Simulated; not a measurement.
# Si2Al3Dy2, PBE: a self-consistent calculation at fixed positions

Program: an electronic-structure code (development build), plane waves with its own PAW datasets. The cell matches entry 1535329 of the Crystallography Open Database, at 0.984 times its volume per atom.

## Input

Lengths are in Å, energies in eV and positions fractional. Keys for the starting density, mixing and convergence are left out.

```yaml
crystal:
  lattice:
    - [0.0, 4.002104, 0.0]
    - [5.034985, -2.001052, 0.0]
    - [1.243019, 0.0, -6.421083]
  atoms:
    - { symbol: Si, position: [0.0933, 0.1866, 0.3604] }
    - { symbol: Si, position: [0.9067, 0.8134, 0.6396] }
    - { symbol: Al, position: [0.3055, 0.611, 0.8658] }
    - { symbol: Al, position: [0.6945, 0.389, 0.1342] }
    - { symbol: Dy, position: [0.61961, 0.23922, 0.67754] }
    - { symbol: Dy, position: [0.38039, 0.76078, 0.32246] }
    - { symbol: Al, position: [0.0, 0.0, 0.0] }
kpoints:
  mp_grid: { grid: [5, 4, 3], shift: [0.0, 0.0, 0.0] }
magnetization:
  spin_polarized: false
scf:
  occupations: { method: fermi_dirac }
  lower_state_search: "off"
hamiltonian:
  pseudopotentials: { kind: paw }
  xc: pbe
basis:
  ecutwfc: 420
```

## Result

- Free energy: -24091.2682 eV per cell, -3441.6097 eV per atom (its zero depends on the PAW datasets)
- Energy extrapolated to zero smearing: -24090.5199 eV per cell
- Valence electrons: 57
- k-points at the start of the run: 31
- Spin: not polarised

Electrons near each atom are the smooth valence density's integral over a sphere (radii in Å: Si 1.40, Al 1.40, Dy 1.40). The spheres may overlap, only waves up to 11 Å⁻¹ are summed, and the values aren't ionic charges.

| Atom | Electrons |
|---|---|
| Si 1 | 3.57 |
| Si 2 | 3.57 |
| Al 3 | 2.15 |
| Al 4 | 2.15 |
| Dy 5 | 18.04 |
| Dy 6 | 18.04 |
| Al 7 | 2.10 |

Long-wave Fourier components of the smooth valence density, as its integral over the cell times exp(-iG·r), in electrons:

| h k l | d, Å | Re | Im |
|---|---|---|---|
| 0 0 1 | 6.421 | -14.6 | 0.00 |
| 0 1 0 | 4.943 | 3.32 | 0.00 |
| 0 1 1 | 4.335 | 21.5 | 0.00 |
| 1 0 0 | 3.710 | -17.9 | 0.00 |
| 1 -1 0 | 3.710 | -17.9 | 0.00 |
| 0 1 -1 | 3.600 | -24.0 | 0.00 |
| 1 0 1 | 3.316 | -9.21 | 0.00 |
| 1 -1 -1 | 3.316 | -9.21 | 0.00 |
| 0 0 2 | 3.211 | -16.3 | 0.00 |
| 1 0 -1 | 3.117 | 23.5 | 0.00 |
| 1 -1 1 | 3.117 | 23.5 | 0.00 |
| 0 1 2 | 2.962 | -19.0 | 0.00 |
| 1 1 0 | 2.544 | 14.1 | 0.00 |
| 1 -2 0 | 2.544 | 14.1 | 0.00 |

This state isn't known to be the ground state.
